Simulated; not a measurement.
# Zr2Al4, r2SCAN: a self-consistent calculation at fixed positions

Program: an electronic-structure code (development build), plane waves with its own PAW datasets. The cell is a known structure type with other elements put in, then strained and with its atoms displaced. It was generated, and needn't be a real material.

## Input

Lengths are in Å, energies in eV and positions fractional. Keys for the starting density, mixing and convergence are left out.

```yaml
crystal:
  lattice:
    - [0.032373, 3.492308, 3.439819]
    - [3.508521, 0.000239, 3.471953]
    - [3.476039, 3.491959, 0.032722]
  atoms:
    - { symbol: Zr, position: [0.018375, 0.972022, 0.017432] }
    - { symbol: Zr, position: [0.250061, 0.274705, 0.233334] }
    - { symbol: Al, position: [0.632141, 0.669769, 0.664727] }
    - { symbol: Al, position: [0.070106, 0.680143, 0.618234] }
    - { symbol: Al, position: [0.592421, 0.632999, 0.173219] }
    - { symbol: Al, position: [0.552185, 0.114935, 0.700111] }
kpoints:
  mp_grid: { grid: [5, 5, 5], shift: [0.0, 0.0, 0.0] }
magnetization:
  spin_polarized: false
scf:
  occupations: { method: fermi_dirac }
  lower_state_search: "off"
hamiltonian:
  pseudopotentials: { kind: paw }
  xc: r2scan
basis:
  ecutwfc: 500
```

## Result

- Free energy: -10549.5352 eV per cell, -1758.2559 eV per atom (its zero depends on the PAW datasets)
- Energy extrapolated to zero smearing: -10549.5040 eV per cell
- Valence electrons: 36
- k-points at the start of the run: 63
- Spin: not polarised

Electrons near each atom are the smooth valence density's integral over a sphere (radii in Å: Zr 1.40, Al 1.40). The spheres may overlap, only waves up to 11 Å⁻¹ are summed, and the values aren't ionic charges.

| Atom | Electrons |
|---|---|
| Zr 1 | 10.56 |
| Zr 2 | 10.44 |
| Al 3 | 3.16 |
| Al 4 | 3.07 |
| Al 5 | 2.96 |
| Al 6 | 3.11 |

Long-wave Fourier components of the smooth valence density, as its integral over the cell times exp(-iG·r), in electrons:

| h k l | d, Å | Re | Im |
|---|---|---|---|
| 1 1 1 | 4.031 | 6.93 | 5.09 |
| 0 1 0 | 4.031 | 5.63 | -3.99 |
| 1 0 0 | 3.981 | 5.88 | -7.34 |
| 0 0 1 | 3.980 | 7.37 | -6.67 |
| 1 0 1 | 3.492 | -0.78 | -2.40 |
| 0 1 1 | 3.476 | -0.07 | 0.87 |
| 1 1 0 | 3.439 | -0.61 | 1.44 |
| 1 2 1 | 2.468 | 9.06 | -0.33 |
| 1 -1 0 | 2.463 | 8.84 | -0.69 |
| 1 1 2 | 2.463 | 9.08 | -0.32 |
| 2 1 1 | 2.450 | 8.98 | -0.85 |
| 0 1 -1 | 2.450 | 8.69 | -0.08 |
| 1 0 -1 | 2.422 | 8.77 | -0.47 |
| 1 2 2 | 2.106 | 3.11 | -3.12 |

This state isn't known to be the ground state.
